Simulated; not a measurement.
# Ga4Sn4Rh4, a composed functional: a self-consistent calculation at fixed positions

Program: an electronic-structure code (development build), plane waves with its own PAW datasets. The cell is disordered. It was generated, and needn't be a real material.

## Input

Lengths are in Å, energies in eV and positions fractional. Keys for the starting density, mixing and convergence are left out.

```yaml
crystal:
  lattice:
    - [6.1456, -1.354306, 0.422691]
    - [1.206293, 5.663599, -0.399325]
    - [-1.942232, -1.784277, 6.835142]
  atoms:
    - { symbol: Ga, position: [0.784041, 0.474465, 0.322391] }
    - { symbol: Ga, position: [0.563068, 0.866233, 0.419897] }
    - { symbol: Ga, position: [0.813053, 0.220694, 0.695042] }
    - { symbol: Ga, position: [0.249391, 0.7856, 0.658472] }
    - { symbol: Sn, position: [0.679515, 0.66739, 0.701208] }
    - { symbol: Sn, position: [0.405122, 0.251702, 0.32822] }
    - { symbol: Sn, position: [0.846558, 0.982156, 0.212006] }
    - { symbol: Sn, position: [0.547346, 0.198127, 0.952424] }
    - { symbol: Rh, position: [0.431106, 0.75613, 0.012796] }
    - { symbol: Rh, position: [0.236543, 0.324646, 0.684906] }
    - { symbol: Rh, position: [0.164151, 0.630891, 0.253101] }
    - { symbol: Rh, position: [0.101673, 0.128395, 0.97405] }
kpoints:
  mp_grid: { grid: [3, 4, 3], shift: [0.5, 0.0, 0.5] }
magnetization:
  spin_polarized: false
scf:
  occupations: { method: fermi_dirac, width: 0.0387 }
  lower_state_search: "off"
hamiltonian:
  pseudopotentials: { kind: paw }
  xc: { exchange: pbe, correlation: none }
basis:
  ecutwfc: 420
```

## Result

- Free energy: -64119.8437 eV per cell, -5343.3203 eV per atom (its zero depends on the PAW datasets)
- Energy extrapolated to zero smearing: -64119.8209 eV per cell
- Valence electrons: 176
- k-points at the start of the run: 19
- Spin: not polarised

Electrons near each atom are the smooth valence density's integral over a sphere (radii in Å: Ga 1.40, Sn 1.40, Rh 1.40). The spheres may overlap, only waves up to 11 Å⁻¹ are summed, and the values aren't ionic charges.

| Atom | Electrons |
|---|---|
| Ga 1 | 12.07 |
| Ga 2 | 12.16 |
| Ga 3 | 12.00 |
| Ga 4 | 11.92 |
| Sn 5 | 12.30 |
| Sn 6 | 12.31 |
| Sn 7 | 12.25 |
| Sn 8 | 12.32 |
| Rh 9 | 16.11 |
| Rh 10 | 16.02 |
| Rh 11 | 16.03 |
| Rh 12 | 16.05 |

Long-wave Fourier components of the smooth valence density, as its integral over the cell times exp(-iG·r), in electrons:

| h k l | d, Å | Re | Im |
|---|---|---|---|
| 0 0 1 | 6.758 | 3.18 | -2.69 |
| 1 0 0 | 6.228 | -15.9 | -11.0 |
| 0 1 0 | 5.410 | 4.33 | -2.81 |
| 0 1 -1 | 5.253 | 3.39 | -8.03 |
| 1 0 -1 | 4.989 | -4.67 | -7.09 |
| 1 0 1 | 4.256 | 7.32 | -10.6 |
| 1 -1 0 | 4.229 | -4.18 | 17.6 |
| 1 1 -1 | 4.133 | -6.58 | -9.31 |
| 1 1 0 | 3.953 | 1.73 | -7.83 |
| 1 -1 1 | 3.907 | -1.11 | 14.0 |
| 0 1 1 | 3.630 | 26.8 | -5.14 |
| 0 1 -2 | 3.490 | 13.8 | 0.13 |
| 0 0 2 | 3.379 | -21.9 | -2.09 |
| 1 -1 -1 | 3.331 | 12.4 | -5.36 |

This state isn't known to be the ground state.
